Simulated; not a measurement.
# Na2Cd2Se2Hg6, a composed functional: a self-consistent calculation at fixed positions

Program: an electronic-structure code (development build), plane waves with its own PAW datasets. The cell is a crystal's, with a point defect. It was generated, and needn't be a real material.

## Input

Lengths are in Å, energies in eV and positions fractional. Keys for the starting density, mixing and convergence are left out.

```yaml
crystal:
  lattice:
    - [6.689325, 0.01553, 0.012213]
    - [-3.331213, 5.919023, -0.007966]
    - [-3.325644, 1.965275, 7.84039]
  atoms:
    - { symbol: Na, position: [0.805518, 0.225212, 0.400573] }
    - { symbol: Na, position: [0.209257, 0.76796, 0.626443] }
    - { symbol: Cd, position: [0.947265, 0.974269, 0.986717] }
    - { symbol: Se, position: [0.630931, 0.347173, 0.9016] }
    - { symbol: Se, position: [0.38951, 0.647533, 0.109556] }
    - { symbol: Hg, position: [0.765905, 0.243087, 0.805692] }
    - { symbol: Hg, position: [0.77706, 0.694737, 0.806985] }
    - { symbol: Hg, position: [0.276905, 0.279134, 0.77472] }
    - { symbol: Hg, position: [0.229255, 0.738209, 0.195884] }
    - { symbol: Hg, position: [0.73589, 0.796717, 0.193987] }
    - { symbol: Hg, position: [0.249184, 0.277879, 0.213548] }
    - { symbol: Cd, position: [0.58512, 0.512199, 0.608319] }
kpoints:
  mp_grid: { grid: [3, 3, 3], shift: [0.0, 0.5, 0.5] }
magnetization:
  spin_polarized: false
scf:
  occupations: { method: fermi_dirac }
  lower_state_search: "off"
hamiltonian:
  pseudopotentials: { kind: paw }
  xc: { exchange: r2scan, correlation: pbesol }
total_charge: 2
basis:
  ecutwfc: 500
```

## Result

- Free energy: -113547.6944 eV per cell, -9462.3079 eV per atom (its zero depends on the PAW datasets)
- Energy extrapolated to zero smearing: -113547.6078 eV per cell
- Valence electrons: 208
- k-points at the start of the run: 14
- Spin: not polarised

Electrons near each atom are the smooth valence density's integral over a sphere (radii in Å: Na 1.40, Cd 1.40, Se 1.40, Hg 1.40). The spheres may overlap, only waves up to 11 Å⁻¹ are summed, and the values aren't ionic charges.

| Atom | Electrons |
|---|---|
| Na 1 | 8.08 |
| Na 2 | 8.10 |
| Cd 3 | 19.32 |
| Se 4 | 17.84 |
| Se 5 | 17.57 |
| Hg 6 | 19.51 |
| Hg 7 | 19.54 |
| Hg 8 | 19.00 |
| Hg 9 | 19.20 |
| Hg 10 | 19.23 |
| Hg 11 | 18.78 |
| Cd 12 | 19.57 |

Long-wave Fourier components of the smooth valence density, as its integral over the cell times exp(-iG·r), in electrons:

| h k l | d, Å | Re | Im |
|---|---|---|---|
| 0 0 1 | 7.847 | 47.5 | 13.7 |
| 0 1 0 | 5.748 | -22.2 | 2.70 |
| 1 0 0 | 5.669 | -11.5 | 15.8 |
| 1 -1 -1 | 5.640 | -20.7 | -0.65 |
| 0 1 1 | 5.292 | 49.0 | -10.6 |
| 1 0 -1 | 5.223 | 48.8 | 11.0 |
| 1 -1 0 | 5.220 | 45.0 | -0.73 |
| 0 1 -1 | 4.178 | -18.3 | 21.6 |
| 1 0 1 | 4.150 | -26.8 | -1.17 |
| 1 -1 -2 | 4.129 | -28.9 | 13.5 |
| 0 0 2 | 3.924 | -45.7 | -15.3 |
| 0 1 2 | 3.685 | 63.7 | 17.8 |
| 1 -1 1 | 3.665 | 49.7 | 14.1 |
| 1 0 -2 | 3.659 | 49.0 | -3.14 |

This state isn't known to be the ground state.
